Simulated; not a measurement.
# Zn2Mn4O8, r2SCAN: a self-consistent calculation at fixed positions

Program: an electronic-structure code (development build), plane waves with its own PAW datasets. The cell is a known structure type with other elements put in, at an estimated volume. It was generated, and needn't be a real material.

## Input

Lengths are in Å, energies in eV and positions fractional. Keys for the starting density, mixing and convergence are left out.

```yaml
crystal:
  lattice:
    - [0.0, 4.16248628, 4.16248628]
    - [4.16248628, 0.0, 4.16248628]
    - [4.16248628, 4.16248628, 0.0]
  atoms:
    - { symbol: Zn, position: [0.0, 0.0, 0.0] }
    - { symbol: Zn, position: [0.25, 0.25, 0.25] }
    - { symbol: Mn, position: [0.625, 0.625, 0.625] }
    - { symbol: Mn, position: [0.125, 0.625, 0.625] }
    - { symbol: Mn, position: [0.625, 0.625, 0.125] }
    - { symbol: Mn, position: [0.625, 0.125, 0.625] }
    - { symbol: O, position: [0.3899, 0.3899, 0.3899] }
    - { symbol: O, position: [0.4197, 0.8601, 0.8601] }
    - { symbol: O, position: [0.3899, 0.3899, 0.8303] }
    - { symbol: O, position: [0.8601, 0.4197, 0.8601] }
    - { symbol: O, position: [0.8303, 0.3899, 0.3899] }
    - { symbol: O, position: [0.8601, 0.8601, 0.8601] }
    - { symbol: O, position: [0.3899, 0.8303, 0.3899] }
    - { symbol: O, position: [0.8601, 0.8601, 0.4197] }
kpoints:
  mp_grid: { grid: [4, 4, 4], shift: [0.0, 0.0, 0.0] }
magnetization:
  spin_polarized: false
scf:
  occupations: { method: fermi_dirac, width: 0.0146 }
  lower_state_search: "off"
hamiltonian:
  pseudopotentials: { kind: paw }
  xc: r2scan
basis:
  ecutwfc: 500
```

## Result

- Free energy: -26814.8264 eV per cell, -1915.3447 eV per atom (its zero depends on the PAW datasets)
- Energy extrapolated to zero smearing: -26814.8153 eV per cell
- Valence electrons: 132
- k-points at the start of the run: 8
- Spin: not polarised

Electrons near each atom are the smooth valence density's integral over a sphere (radii in Å: Zn 1.40, Mn 1.40, O 0.95). The spheres may overlap, only waves up to 11 Å⁻¹ are summed, and the values aren't ionic charges.

| Atom | Electrons |
|---|---|
| Zn 1 | 11.49 |
| Zn 2 | 11.49 |
| Mn 3 | 15.38 |
| Mn 4 | 15.38 |
| Mn 5 | 15.38 |
| Mn 6 | 15.38 |
| O 7 | 5.76 |
| O 8 | 5.76 |
| O 9 | 5.76 |
| O 10 | 5.76 |
| O 11 | 5.76 |
| O 12 | 5.76 |
| O 13 | 5.76 |
| O 14 | 5.76 |

Long-wave Fourier components of the smooth valence density, as the integral over the cell of the density times exp(-iG·r), in electrons:

| h k l | d, Å | Re | Im |
|---|---|---|---|
| 0 0 1 | 4.806 | -12.0 | 12.0 |
| 0 1 0 | 4.806 | -12.0 | 12.0 |
| 1 0 0 | 4.806 | -12.0 | 12.0 |
| 1 1 1 | 4.806 | -12.0 | -12.0 |
| 0 1 -1 | 2.943 | 17.8 | 0.00 |
| 1 0 -1 | 2.943 | 17.8 | 0.00 |
| 1 1 2 | 2.943 | 17.8 | 0.00 |
| 1 -1 0 | 2.943 | 17.8 | 0.00 |
| 1 2 1 | 2.943 | 17.8 | 0.00 |
| 2 1 1 | 2.943 | 17.8 | 0.00 |
| 0 1 2 | 2.510 | 19.5 | 19.5 |
| 0 2 1 | 2.510 | 19.5 | 19.5 |
| 1 0 2 | 2.510 | 19.5 | 19.5 |
| 1 1 -1 | 2.510 | 19.5 | -19.5 |

This state isn't known to be the ground state. Spin polarisation was switched off, and a magnetic state may lie much lower.
